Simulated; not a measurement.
# LiIrF6, a composed functional: a self-consistent calculation at fixed positions

Program: an electronic-structure code (development build), plane waves with its own PAW datasets. The cell is disordered. It was generated, and needn't be a real material.

## Input

Lengths are in Å, energies in eV and positions fractional. Keys for the starting density, mixing and convergence are left out.

```yaml
crystal:
  lattice:
    - [4.531334, -0.131954, 0.776745]
    - [-0.807426, 4.995952, -0.064305]
    - [0.081688, -0.449266, 5.000912]
  atoms:
    - { symbol: Li, position: [0.205569, 0.910021, 0.015156] }
    - { symbol: Ir, position: [0.916229, 0.176549, 0.612784] }
    - { symbol: F, position: [0.346408, 0.391388, 0.222445] }
    - { symbol: F, position: [0.478668, 0.449103, 0.588104] }
    - { symbol: F, position: [0.663265, 0.122545, 0.187774] }
    - { symbol: F, position: [0.643216, 0.726108, 0.150308] }
    - { symbol: F, position: [0.1156, 0.700344, 0.541841] }
    - { symbol: F, position: [0.920053, 0.453298, 0.091873] }
kpoints:
  mp_grid: { grid: [4, 4, 4], shift: [0.0, 0.0, 0.0] }
magnetization:
  spin_polarized: false
scf:
  occupations: { method: fermi_dirac }
  lower_state_search: "off"
hamiltonian:
  pseudopotentials: { kind: paw }
  xc: { exchange: { rpw86: 0.7, b88: 0.3 }, correlation: pbe }
basis:
  ecutwfc: 420
```

## Result

- Free energy: -17071.7472 eV per cell, -2133.9684 eV per atom (its zero depends on the PAW datasets)
- Energy extrapolated to zero smearing: -17071.5001 eV per cell
- Valence electrons: 62
- k-points at the start of the run: 36
- Spin: not polarised

Electrons near each atom are the smooth valence density's integral over a sphere (radii in Å: Li 1.40, Ir 1.40, F 0.96). The spheres may overlap, only waves up to 11 Å⁻¹ are summed, and the values aren't ionic charges.

| Atom | Electrons |
|---|---|
| Li 1 | 2.23 |
| Ir 2 | 14.95 |
| F 3 | 6.44 |
| F 4 | 6.46 |
| F 5 | 6.47 |
| F 6 | 6.43 |
| F 7 | 6.49 |
| F 8 | 6.46 |

Long-wave Fourier components of the smooth valence density, as the integral over the cell of the density times exp(-iG·r), in electrons:

| h k l | d, Å | Re | Im |
|---|---|---|---|
| 0 1 0 | 4.959 | -7.75 | -10.7 |
| 0 0 1 | 4.921 | -7.07 | -7.23 |
| 1 0 0 | 4.451 | 4.98 | 7.45 |
| 1 -1 0 | 3.638 | -1.24 | 10.2 |
| 1 0 1 | 3.624 | -3.16 | 15.0 |
| 0 1 -1 | 3.624 | -2.74 | 0.63 |
| 0 1 1 | 3.375 | 2.29 | 8.18 |
| 1 -1 1 | 3.238 | -4.05 | -4.39 |
| 1 1 0 | 3.061 | 10.0 | 3.64 |
| 1 0 -1 | 3.051 | -7.57 | -5.24 |
| 1 1 1 | 2.690 | -9.58 | 5.58 |
| 1 -1 -1 | 2.689 | -1.96 | -3.73 |
| 1 1 -1 | 2.517 | -18.8 | -17.1 |
| 0 2 0 | 2.479 | -3.85 | -3.83 |

This state isn't known to be the ground state.
